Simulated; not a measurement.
# B4O8H4, a composed functional: a self-consistent calculation at fixed positions

Program: an electronic-structure code (development build), plane waves with its own PAW datasets. The cell is a known structure type with other elements put in, then strained and with its atoms displaced. It was generated, and needn't be a real material.

## Input

Lengths are in Å, energies in eV and positions fractional. Keys for the starting density, mixing and convergence are left out.

```yaml
crystal:
  lattice:
    - [8.583376, 0.013495, 0.004949]
    - [0.004099, 2.782882, -0.002832]
    - [0.002286, -0.004308, 3.898897]
  atoms:
    - { symbol: B, position: [0.348193, 0.23652, 0.545675] }
    - { symbol: B, position: [0.144113, 0.765398, 0.049158] }
    - { symbol: B, position: [0.856966, 0.247255, 0.95133] }
    - { symbol: B, position: [0.641936, 0.738916, 0.434322] }
    - { symbol: O, position: [0.192653, 0.258202, 0.310693] }
    - { symbol: O, position: [0.302505, 0.753101, 0.806663] }
    - { symbol: O, position: [0.6856, 0.260811, 0.191852] }
    - { symbol: O, position: [0.804961, 0.758394, 0.70649] }
    - { symbol: O, position: [0.444036, 0.755184, 0.296725] }
    - { symbol: O, position: [0.061824, 0.2314, 0.825531] }
    - { symbol: O, position: [0.953011, 0.729394, 0.193159] }
    - { symbol: O, position: [0.55953, 0.253658, 0.674177] }
    - { symbol: H, position: [0.421795, 0.737221, 0.091001] }
    - { symbol: H, position: [0.076217, 0.258032, 0.59912] }
    - { symbol: H, position: [0.923493, 0.753928, 0.421001] }
    - { symbol: H, position: [0.56643, 0.254288, 0.906057] }
kpoints:
  mp_grid: { grid: [2, 6, 5], shift: [0.5, 0.0, 0.0] }
magnetization:
  spin_polarized: false
scf:
  occupations: { method: fermi_dirac, width: 0.0157 }
  lower_state_search: "off"
hamiltonian:
  pseudopotentials: { kind: paw }
  xc: { exchange: r2scan, correlation: pbesol }
basis:
  ecutwfc: 500
```

## Result

- Free energy: -5246.6719 eV per cell, -327.9170 eV per atom (its zero depends on the PAW datasets)
- Energy extrapolated to zero smearing: -5246.6719 eV per cell
- Valence electrons: 64
- k-points at the start of the run: 30
- Spin: not polarised

Electrons near each atom are the smooth valence density's integral over a sphere (radii in Å: B 1.15, O 0.95, H 0.66). The spheres may overlap, only waves up to 11 Å⁻¹ are summed, and the values aren't ionic charges.

| Atom | Electrons |
|---|---|
| B 1 | 2.93 |
| B 2 | 3.14 |
| B 3 | 2.84 |
| B 4 | 2.99 |
| O 5 | 5.87 |
| O 6 | 5.85 |
| O 7 | 5.84 |
| O 8 | 5.82 |
| O 9 | 6.13 |
| O 10 | 6.10 |
| O 11 | 6.05 |
| O 12 | 6.05 |
| H 13 | 1.57 |
| H 14 | 1.33 |
| H 15 | 1.23 |
| H 16 | 1.29 |

Long-wave Fourier components of the smooth valence density, as its integral over the cell times exp(-iG·r), in electrons:

| h k l | d, Å | Re | Im |
|---|---|---|---|
| 1 0 0 | 8.583 | -0.04 | -0.68 |
| 2 0 0 | 4.292 | 0.01 | -1.61 |
| 0 0 1 | 3.899 | 0.65 | -0.52 |
| 1 0 1 | 3.551 | 5.87 | 0.28 |
| 1 0 -1 | 3.548 | 6.45 | -0.65 |
| 2 0 1 | 2.888 | -0.54 | -1.40 |
| 2 0 -1 | 2.884 | 0.94 | 1.67 |
| 3 0 0 | 2.861 | 0.50 | 0.36 |
| 0 1 0 | 2.783 | -0.15 | 0.02 |
| 1 1 0 | 2.650 | 0.19 | -0.23 |
| 1 -1 0 | 2.645 | -0.04 | -0.74 |
| 2 1 0 | 2.338 | -18.2 | 0.22 |
| 2 -1 0 | 2.332 | 18.2 | -0.03 |
| 3 0 1 | 2.308 | 4.77 | -2.18 |

This state isn't known to be the ground state.
